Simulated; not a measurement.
# La4Pb2Zn10, r2SCAN: a self-consistent calculation at fixed positions

Program: an electronic-structure code (development build), plane waves with its own PAW datasets. The cell is strained, with displaced atoms. It was generated, and needn't be a real material.

## Input

Lengths are in Å, energies in eV and positions fractional. Keys for the starting density, mixing and convergence are left out.

```yaml
crystal:
  lattice:
    - [4.535533, -0.007445, -0.007806]
    - [2.281526, -8.387959, 0.024342]
    - [0.015717, 0.030773, -9.109967]
  atoms:
    - { symbol: La, position: [0.774098, 0.393139, 0.789833] }
    - { symbol: La, position: [0.186289, 0.628768, 0.288038] }
    - { symbol: La, position: [0.014948, 0.025857, 0.957375] }
    - { symbol: La, position: [0.974548, 0.037091, 0.51646] }
    - { symbol: Pb, position: [0.355718, 0.126145, 0.758831] }
    - { symbol: Pb, position: [0.622247, 0.859811, 0.256811] }
    - { symbol: Zn, position: [0.163454, 0.689593, 0.884029] }
    - { symbol: Zn, position: [0.787552, 0.323203, 0.373863] }
    - { symbol: Zn, position: [0.823252, 0.390392, 0.149589] }
    - { symbol: Zn, position: [0.243876, 0.601117, 0.626849] }
    - { symbol: Zn, position: [0.4038, 0.282856, 0.993417] }
    - { symbol: Zn, position: [0.636631, 0.704286, 0.496709] }
    - { symbol: Zn, position: [0.530075, 0.661812, 0.010037] }
    - { symbol: Zn, position: [0.396336, 0.353223, 0.514052] }
    - { symbol: Zn, position: [0.595307, 0.830754, 0.767754] }
    - { symbol: Zn, position: [0.389869, 0.201841, 0.271704] }
kpoints:
  mp_grid: { grid: [4, 2, 2], shift: [0.5, 0.0, 0.5] }
magnetization:
  spin_polarized: false
scf:
  occupations: { method: fermi_dirac, width: 0.0114 }
  lower_state_search: "off"
hamiltonian:
  pseudopotentials: { kind: paw }
  xc: r2scan
basis:
  ecutwfc: 500
```

## Result

- Free energy: -82156.8135 eV per cell, -5134.8008 eV per atom (its zero depends on the PAW datasets)
- Energy extrapolated to zero smearing: -82156.8103 eV per cell
- Valence electrons: 192
- k-points at the start of the run: 8
- Spin: not polarised

Electrons near each atom are the smooth valence density's integral over a sphere (radii in Å: La 1.40, Pb 1.40, Zn 1.40). The spheres may overlap, only waves up to 11 Å⁻¹ are summed, and the values aren't ionic charges.

| Atom | Electrons |
|---|---|
| La 1 | 8.28 |
| La 2 | 8.33 |
| La 3 | 8.35 |
| La 4 | 8.21 |
| Pb 5 | 12.61 |
| Pb 6 | 12.31 |
| Zn 7 | 11.71 |
| Zn 8 | 11.80 |
| Zn 9 | 11.42 |
| Zn 10 | 11.44 |
| Zn 11 | 11.39 |
| Zn 12 | 11.36 |
| Zn 13 | 11.65 |
| Zn 14 | 11.60 |
| Zn 15 | 11.31 |
| Zn 16 | 11.26 |

Long-wave Fourier components of the smooth valence density, as its integral over the cell times exp(-iG·r), in electrons:

| h k l | d, Å | Re | Im |
|---|---|---|---|
| 0 0 1 | 9.110 | -1.03 | 2.48 |
| 0 1 0 | 8.384 | -15.1 | -2.60 |
| 0 1 -1 | 6.190 | 15.7 | -3.99 |
| 0 1 1 | 6.148 | -9.45 | 8.21 |
| 0 0 2 | 4.555 | -2.03 | 14.1 |
| 1 1 0 | 4.382 | -2.99 | -1.59 |
| 1 0 0 | 4.375 | -33.2 | -2.96 |
| 0 2 0 | 4.192 | -35.6 | -1.80 |
| 0 1 -2 | 4.014 | -15.8 | -8.72 |
| 0 1 2 | 3.991 | -15.0 | 9.82 |
| 1 0 1 | 3.951 | 19.6 | -4.64 |
| 1 1 1 | 3.951 | -3.25 | -4.86 |
| 1 1 -1 | 3.946 | 6.17 | -9.99 |
| 1 0 -1 | 3.936 | -18.4 | -3.51 |

This state isn't known to be the ground state.
